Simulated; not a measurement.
# YbSi2Cr2, PBE: a self-consistent calculation at fixed positions

Program: an electronic-structure code (development build), plane waves with its own PAW datasets. The cell is a known structure type with other elements put in, at an estimated volume. It was generated, and needn't be a real material.

## Input

Lengths are in Å, energies in eV and positions fractional. Keys for the starting density, mixing and convergence are left out.

```yaml
crystal:
  lattice:
    - [1.97117455, 3.41417162, 0.0]
    - [-1.97117455, 3.41417162, 0.0]
    - [0.0, 0.0, 6.84465666]
  atoms:
    - { symbol: Yb, position: [0.0, 0.0, 0.0], spin: 1, spin_axis: [0.22361, 0.3873, 0.89443] }
    - { symbol: Si, position: [0.33333, 0.33334, 0.2617] }
    - { symbol: Si, position: [0.66667, 0.66666, 0.7383] }
    - { symbol: Cr, position: [0.33333, 0.33334, 0.6298], spin: 3, spin_axis: [0.22361, 0.3873, -0.89443] }
    - { symbol: Cr, position: [0.66667, 0.66666, 0.3702], spin: 3, spin_axis: [0.22361, 0.3873, 0.89443] }
kpoints:
  mp_grid: { grid: [5, 5, 3], shift: [0.0, 0.0, 0.0] }
magnetization:
  noncollinear: true
  spin_orbit: false
scf:
  occupations: { method: fermi_dirac }
hamiltonian:
  pseudopotentials: { kind: paw }
  xc: pbe
basis:
  ecutwfc: 420
```

## Result

- Free energy: -21822.1604 eV per cell, -4364.4321 eV per atom (its zero depends on the PAW datasets)
- Energy extrapolated to zero smearing: -21822.0506 eV per cell
- Valence electrons: 60
- k-points at the start of the run: 12
- Spin: spinor wavefunctions
- Total spin moment of the cell: about (0.0, 0.0, 0.0) μB

Electrons near each atom are the smooth valence density's integral over a sphere (radii in Å: Yb 1.40, Si 1.40, Cr 1.40). The spheres may overlap, only waves up to 11 Å⁻¹ are summed, and the values aren't ionic charges. The spin moments are the program's own, under a smooth weight round each atom that overlaps its neighbours', so an atom can show some of a neighbour's spin and they needn't add up to the total.

| Atom | Electrons | Spin moment (x, y, z), μB |
|---|---|---|
| Yb 1 | 22.07 | 0.00, 0.01, 0.00 |
| Si 2 | 3.66 | 0.00, 0.00, -0.04 |
| Si 3 | 3.66 | 0.00, 0.00, 0.04 |
| Cr 4 | 13.40 | 0.00, -0.01, -2.11 |
| Cr 5 | 13.40 | 0.00, 0.01, 2.11 |

Long-wave Fourier components of the smooth valence density, as its integral over the cell times exp(-iG·r), in electrons:

| h k l | d, Å | Re | Im |
|---|---|---|---|
| 0 0 1 | 6.845 | 3.90 | 0.00 |
| 0 0 2 | 3.422 | 13.3 | 0.00 |
| 0 1 0 | 3.414 | 5.95 | 0.00 |
| 1 0 0 | 3.414 | 5.95 | 0.00 |
| 1 1 0 | 3.414 | 5.95 | 0.00 |
| 0 1 1 | 3.055 | 33.1 | 0.00 |
| 0 1 -1 | 3.055 | 13.2 | 0.00 |
| 1 0 1 | 3.055 | 33.1 | 0.00 |
| 1 0 -1 | 3.055 | 13.2 | 0.00 |
| 1 1 1 | 3.055 | 13.2 | 0.00 |
| 1 1 -1 | 3.055 | 33.1 | 0.00 |
| 0 1 2 | 2.417 | 1.58 | 0.00 |
| 0 1 -2 | 2.417 | 28.6 | 0.00 |
| 1 0 2 | 2.417 | 1.58 | 0.00 |

This state isn't known to be the ground state.
